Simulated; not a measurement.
# Pb2S8, r2SCAN: a self-consistent calculation at fixed positions

Program: an electronic-structure code (development build), plane waves with its own PAW datasets. The cell is a known structure type with other elements put in, then strained and with its atoms displaced. It was generated, and needn't be a real material.

## Input

Lengths are in Å, energies in eV and positions fractional. Keys for the starting density, mixing and convergence are left out.

```yaml
crystal:
  lattice:
    - [5.284449, 0.006171, -0.009398]
    - [0.007305, 6.221675, -0.018202]
    - [-2.113975, -0.023442, 7.235812]
  atoms:
    - { symbol: Pb, position: [0.648375, 0.247411, 0.27863] }
    - { symbol: Pb, position: [0.346097, 0.730057, 0.725392] }
    - { symbol: S, position: [0.070512, 0.759451, 0.186908] }
    - { symbol: S, position: [0.898608, 0.236259, 0.831529] }
    - { symbol: S, position: [0.746812, 0.752055, 0.136571] }
    - { symbol: S, position: [0.251912, 0.254714, 0.863921] }
    - { symbol: S, position: [0.176954, 0.53341, 0.325495] }
    - { symbol: S, position: [0.780227, 0.022832, 0.671215] }
    - { symbol: S, position: [0.811741, 0.447137, 0.677051] }
    - { symbol: S, position: [0.198237, 0.967573, 0.348819] }
kpoints:
  mp_grid: { grid: [4, 3, 3], shift: [0.0, 0.5, 0.0] }
magnetization:
  spin_polarized: false
scf:
  occupations: { method: fermi_dirac }
  lower_state_search: "off"
hamiltonian:
  pseudopotentials: { kind: paw }
  xc: r2scan
basis:
  ecutwfc: 500
```

## Result

- Free energy: -31080.3381 eV per cell, -3108.0338 eV per atom (its zero depends on the PAW datasets)
- Energy extrapolated to zero smearing: -31080.3379 eV per cell
- Valence electrons: 76
- k-points at the start of the run: 19
- Spin: not polarised

Electrons near each atom are the smooth valence density's integral over a sphere (radii in Å: Pb 1.40, S 1.32). The spheres may overlap, only waves up to 11 Å⁻¹ are summed, and the values aren't ionic charges.

| Atom | Electrons |
|---|---|
| Pb 1 | 11.72 |
| Pb 2 | 11.73 |
| S 3 | 7.50 |
| S 4 | 7.11 |
| S 5 | 6.15 |
| S 6 | 5.79 |
| S 7 | 5.94 |
| S 8 | 5.88 |
| S 9 | 5.99 |
| S 10 | 5.89 |

Long-wave Fourier components of the smooth valence density, as its integral over the cell times exp(-iG·r), in electrons:

| h k l | d, Å | Re | Im |
|---|---|---|---|
| 0 0 1 | 7.232 | -2.92 | 0.17 |
| 0 1 0 | 6.222 | -0.41 | -0.34 |
| 1 0 0 | 5.070 | 0.85 | 0.74 |
| 1 0 -1 | 4.843 | -3.00 | 1.65 |
| 0 1 -1 | 4.730 | 2.74 | 0.93 |
| 0 1 1 | 4.703 | -3.45 | -1.22 |
| 1 1 0 | 3.931 | 14.1 | 2.21 |
| 1 -1 0 | 3.929 | -14.3 | 0.81 |
| 1 1 -1 | 3.830 | -22.1 | -1.64 |
| 1 -1 -1 | 3.813 | 25.3 | 0.76 |
| 1 0 1 | 3.691 | 6.88 | -0.21 |
| 0 0 2 | 3.616 | -28.6 | 1.27 |
| 1 0 -2 | 3.438 | -5.71 | -1.13 |
| 1 -1 1 | 3.178 | -8.64 | 0.35 |

This state isn't known to be the ground state.
